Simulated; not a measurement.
# Pb3C6Se6, a composed functional: a self-consistent calculation at fixed positions

Program: an electronic-structure code (development build), plane waves with its own PAW datasets. The cell is a known structure type with other elements put in, at an estimated volume. It was generated, and needn't be a real material.

## Input

Lengths are in Å, energies in eV and positions fractional. Keys for the starting density, mixing and convergence are left out.

```yaml
crystal:
  lattice:
    - [9.3235, 0.0, 0.0]
    - [-4.661745, 8.074386, 0.0]
    - [0.0, 0.0, 4.116081]
  atoms:
    - { symbol: Pb, position: [0.5, 0.5, 0.5] }
    - { symbol: Pb, position: [0.0, 0.5, 0.5] }
    - { symbol: Pb, position: [0.5, 0.0, 0.5] }
    - { symbol: C, position: [0.9108, 0.8216, 0.0] }
    - { symbol: C, position: [0.0892, 0.9108, 0.0] }
    - { symbol: C, position: [0.1784, 0.0892, 0.0] }
    - { symbol: C, position: [0.0892, 0.1784, 0.0] }
    - { symbol: C, position: [0.9108, 0.0892, 0.0] }
    - { symbol: C, position: [0.8216, 0.9108, 0.0] }
    - { symbol: Se, position: [0.79572, 0.59144, 0.0] }
    - { symbol: Se, position: [0.20428, 0.79572, 0.0] }
    - { symbol: Se, position: [0.40856, 0.20428, 0.0] }
    - { symbol: Se, position: [0.20428, 0.40856, 0.0] }
    - { symbol: Se, position: [0.79572, 0.20428, 0.0] }
    - { symbol: Se, position: [0.59144, 0.79572, 0.0] }
kpoints:
  mp_grid: { grid: [3, 3, 5], shift: [0.0, 0.0, 0.0] }
magnetization:
  spin_polarized: false
scf:
  occupations: { method: gaussian, width: 0.0362 }
  lower_state_search: "off"
hamiltonian:
  pseudopotentials: { kind: paw }
  xc: { exchange: r2scan, correlation: pbe }
total_charge: -1
basis:
  ecutwfc: 500
```

## Result

- Free energy: -70123.5223 eV per cell, -4674.9015 eV per atom (its zero depends on the PAW datasets)
- Energy extrapolated to zero smearing: -70123.5217 eV per cell
- Valence electrons: 163
- k-points at the start of the run: 9
- Spin: not polarised

Electrons near each atom are the smooth valence density's integral over a sphere (radii in Å: Pb 1.40, C 1.06, Se 1.40). The spheres may overlap, only waves up to 11 Å⁻¹ are summed, and the values aren't ionic charges.

| Atom | Electrons |
|---|---|
| Pb 1 | 11.86 |
| Pb 2 | 11.86 |
| Pb 3 | 11.86 |
| C 4 | 4.49 |
| C 5 | 4.49 |
| C 6 | 4.49 |
| C 7 | 4.49 |
| C 8 | 4.49 |
| C 9 | 4.49 |
| Se 10 | 15.35 |
| Se 11 | 15.35 |
| Se 12 | 15.35 |
| Se 13 | 15.35 |
| Se 14 | 15.35 |
| Se 15 | 15.35 |

Long-wave Fourier components of the smooth valence density, as its integral over the cell times exp(-iG·r), in electrons:

| h k l | d, Å | Re | Im |
|---|---|---|---|
| 1 0 0 | 8.074 | -5.03 | 0.00 |
| 1 -1 0 | 8.074 | -5.03 | 0.00 |
| 0 1 0 | 8.074 | -5.03 | 0.00 |
| 1 -2 0 | 4.662 | -19.4 | 0.00 |
| 2 -1 0 | 4.662 | -19.4 | 0.00 |
| 1 1 0 | 4.662 | -19.4 | 0.00 |
| 0 0 1 | 4.116 | 65.7 | 0.00 |
| 2 0 0 | 4.037 | -2.15 | 0.00 |
| 2 -2 0 | 4.037 | -2.15 | 0.00 |
| 0 2 0 | 4.037 | -2.15 | 0.00 |
| 0 1 1 | 3.667 | 13.8 | 0.00 |
| 0 1 -1 | 3.667 | 13.8 | 0.00 |
| 1 0 1 | 3.667 | 13.8 | 0.00 |
| 1 0 -1 | 3.667 | 13.8 | 0.00 |

This state isn't known to be the ground state.
